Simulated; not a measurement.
# Se2LuNi2, LDA: a self-consistent calculation at fixed positions

Program: an electronic-structure code (development build), plane waves with its own PAW datasets. The cell is a known structure type with other elements put in, at an estimated volume. It was generated, and needn't be a real material.

## Input

Lengths are in Å, energies in eV and positions fractional. Keys for the starting density, mixing and convergence are left out.

```yaml
crystal:
  lattice:
    - [0.0, 3.798089, 0.0]
    - [3.798089, 0.0, 0.0]
    - [1.899045, 1.899045, -6.539154]
  atoms:
    - { symbol: Se, position: [0.36, 0.36, 0.28] }
    - { symbol: Se, position: [0.64, 0.64, 0.72] }
    - { symbol: Lu, position: [0.0, 0.0, 0.0] }
    - { symbol: Ni, position: [0.75, 0.25, 0.5] }
    - { symbol: Ni, position: [0.25, 0.75, 0.5] }
kpoints:
  mp_grid: { grid: [5, 5, 3], shift: [0.5, 0.5, 0.5] }
magnetization:
  spin_polarized: false
scf:
  occupations: { method: gaussian, width: 0.0477 }
  lower_state_search: "off"
hamiltonian:
  pseudopotentials: { kind: paw }
  xc: lda
basis:
  ecutwfc: 420
```

## Result

- Free energy: -36808.5919 eV per cell, -7361.7184 eV per atom (its zero depends on the PAW datasets)
- Energy extrapolated to zero smearing: -36808.5875 eV per cell
- Valence electrons: 93
- k-points at the start of the run: 24
- Spin: not polarised

Electrons near each atom are the smooth valence density's integral over a sphere (radii in Å: Se 1.40, Lu 1.40, Ni 1.38). The spheres may overlap, only waves up to 11 Å⁻¹ are summed, and the values aren't ionic charges.

| Atom | Electrons |
|---|---|
| Se 1 | 15.22 |
| Se 2 | 15.22 |
| Lu 3 | 22.70 |
| Ni 4 | 17.89 |
| Ni 5 | 17.89 |

Long-wave Fourier components of the smooth valence density, as its integral over the cell times exp(-iG·r), in electrons:

| h k l | d, Å | Re | Im |
|---|---|---|---|
| 0 0 1 | 6.539 | -16.6 | 0.00 |
| 0 1 0 | 3.647 | 3.36 | 0.00 |
| 0 1 1 | 3.647 | 3.36 | 0.00 |
| 1 0 0 | 3.647 | 3.36 | 0.00 |
| 1 0 1 | 3.647 | 3.36 | 0.00 |
| 0 0 2 | 3.270 | 25.1 | 0.00 |
| 0 1 -1 | 2.864 | 35.0 | 0.00 |
| 1 0 2 | 2.864 | 35.0 | 0.00 |
| 1 0 -1 | 2.864 | 35.0 | 0.00 |
| 0 1 2 | 2.864 | 35.0 | 0.00 |
| 1 -1 0 | 2.686 | 10.3 | 0.00 |
| 1 1 1 | 2.686 | 10.3 | 0.00 |
| 1 -1 1 | 2.484 | 36.2 | 0.00 |
| 1 -1 -1 | 2.484 | 36.2 | 0.00 |

This state isn't known to be the ground state.
